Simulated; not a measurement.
# NAuCa3, r2SCAN: a self-consistent calculation at fixed positions

Program: an electronic-structure code (development build), plane waves with its own PAW datasets. The cell is strained, with displaced atoms. It was generated, and needn't be a real material.

## Input

Lengths are in Å, energies in eV and positions fractional. Keys for the starting density, mixing and convergence are left out.

```yaml
crystal:
  lattice:
    - [4.845798, 0.090264, -0.040026]
    - [0.090264, 4.877387, -0.052732]
    - [-0.040026, -0.052732, 4.65883]
  atoms:
    - { symbol: "N", position: [0.476594, 0.535942, 0.473762] }
    - { symbol: Au, position: [0.984758, 0.030948, 0.961331] }
    - { symbol: Ca, position: [0.057597, 0.471925, 0.452072] }
    - { symbol: Ca, position: [0.504339, 0.972323, 0.409507] }
    - { symbol: Ca, position: [0.466952, 0.568428, 0.997021] }
kpoints:
  mp_grid: { grid: [4, 4, 4], shift: [0.5, 0.0, 0.0] }
magnetization:
  spin_polarized: false
scf:
  occupations: { method: fermi_dirac }
  lower_state_search: "off"
hamiltonian:
  pseudopotentials: { kind: paw }
  xc: r2scan
basis:
  ecutwfc: 500
```

## Result

- Free energy: -19016.2179 eV per cell, -3803.2436 eV per atom (its zero depends on the PAW datasets)
- Energy extrapolated to zero smearing: -19016.1748 eV per cell
- Valence electrons: 54
- k-points at the start of the run: 32
- Spin: not polarised

Electrons near each atom are the smooth valence density's integral over a sphere (radii in Å: N 1.02, Au 1.40, Ca 1.40). The spheres may overlap, only waves up to 11 Å⁻¹ are summed, and the values aren't ionic charges.

| Atom | Electrons |
|---|---|
| N 1 | 4.90 |
| Au 2 | 17.81 |
| Ca 3 | 8.72 |
| Ca 4 | 8.64 |
| Ca 5 | 8.65 |

Long-wave Fourier components of the smooth valence density, as the integral over the cell of the density times exp(-iG·r), in electrons:

| h k l | d, Å | Re | Im |
|---|---|---|---|
| 0 1 0 | 4.874 | 4.00 | 1.16 |
| 1 0 0 | 4.843 | 3.11 | -3.25 |
| 0 0 1 | 4.657 | 4.57 | -3.14 |
| 1 1 0 | 3.500 | 10.9 | -2.78 |
| 0 1 -1 | 3.404 | 10.4 | -2.75 |
| 1 0 -1 | 3.385 | 11.0 | -2.76 |
| 1 -1 0 | 3.374 | 9.73 | 13.2 |
| 0 1 1 | 3.331 | 12.1 | 1.47 |
| 1 0 1 | 3.330 | 9.01 | 7.57 |
| 1 1 -1 | 2.836 | 21.9 | -8.82 |
| 1 1 1 | 2.762 | 21.6 | 4.21 |
| 1 -1 1 | 2.737 | 20.4 | 7.52 |
| 1 -1 -1 | 2.728 | 18.9 | -4.65 |
| 0 2 0 | 2.437 | 23.0 | -5.23 |

This state isn't known to be the ground state.
